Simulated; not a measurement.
# LiNiF6, r2SCAN: a self-consistent calculation at fixed positions

Program: an electronic-structure code (development build), plane waves with its own PAW datasets. The cell is a known structure type with other elements put in, then strained and with its atoms displaced. It was generated, and needn't be a real material.

## Input

Lengths are in Å, energies in eV and positions fractional. Keys for the starting density, mixing and convergence are left out.

```yaml
crystal:
  lattice:
    - [2.368265, 4.24403, -0.121136]
    - [-2.45769, 4.295659, -0.022521]
    - [-2.516376, 1.374665, 4.56886]
  atoms:
    - { symbol: Li, position: [0.509518, 0.989838, 0.506066] }
    - { symbol: Ni, position: [0.02, 0.009651, 0.988194] }
    - { symbol: F, position: [0.23888, 0.103548, 0.768291] }
    - { symbol: F, position: [0.629631, 0.475126, 0.759683] }
    - { symbol: F, position: [0.89214, 0.877392, 0.758462] }
    - { symbol: F, position: [0.761907, 0.876442, 0.242344] }
    - { symbol: F, position: [0.390292, 0.496796, 0.247274] }
    - { symbol: F, position: [0.149586, 0.091143, 0.255496] }
kpoints:
  mp_grid: { grid: [5, 5, 4], shift: [0.0, 0.5, 0.0] }
magnetization:
  spin_polarized: false
scf:
  occupations: { method: fermi_dirac, width: 0.0913 }
  lower_state_search: "off"
hamiltonian:
  pseudopotentials: { kind: paw }
  xc: r2scan
total_charge: 2
basis:
  ecutwfc: 500
```

## Result

- Free energy: -10902.5904 eV per cell, -1362.8238 eV per atom (its zero depends on the PAW datasets)
- Energy extrapolated to zero smearing: -10902.3613 eV per cell
- Valence electrons: 61
- k-points at the start of the run: 51
- Spin: not polarised

Electrons near each atom are the smooth valence density's integral over a sphere (radii in Å: Li 1.40, Ni 1.38, F 0.96). The spheres may overlap, only waves up to 11 Å⁻¹ are summed, and the values aren't ionic charges.

| Atom | Electrons |
|---|---|
| Li 1 | 3.58 |
| Ni 2 | 18.74 |
| F 3 | 6.52 |
| F 4 | 6.44 |
| F 5 | 6.42 |
| F 6 | 6.35 |
| F 7 | 6.39 |
| F 8 | 6.43 |

Long-wave Fourier components of the smooth valence density, as its integral over the cell times exp(-iG·r), in electrons:

| h k l | d, Å | Re | Im |
|---|---|---|---|
| 0 0 1 | 4.539 | 14.5 | 1.18 |
| 1 1 0 | 4.112 | 15.6 | -2.99 |
| 0 1 1 | 4.069 | 14.1 | 0.02 |
| 1 0 0 | 3.922 | 12.7 | -2.23 |
| 1 0 -1 | 3.633 | 20.3 | -4.26 |
| 0 1 0 | 3.568 | 22.1 | -0.33 |
| 1 1 1 | 3.562 | 20.6 | -0.50 |
| 1 1 -1 | 2.706 | 9.35 | -4.14 |
| 0 1 2 | 2.679 | 9.77 | 1.51 |
| 1 0 1 | 2.570 | 9.79 | 0.64 |
| 1 2 1 | 2.474 | 1.11 | -2.63 |
| 2 1 0 | 2.427 | -2.11 | -3.13 |
| 1 -1 -1 | 2.411 | 2.25 | -1.05 |
| 1 0 -2 | 2.334 | 8.24 | -3.09 |

This state isn't known to be the ground state.
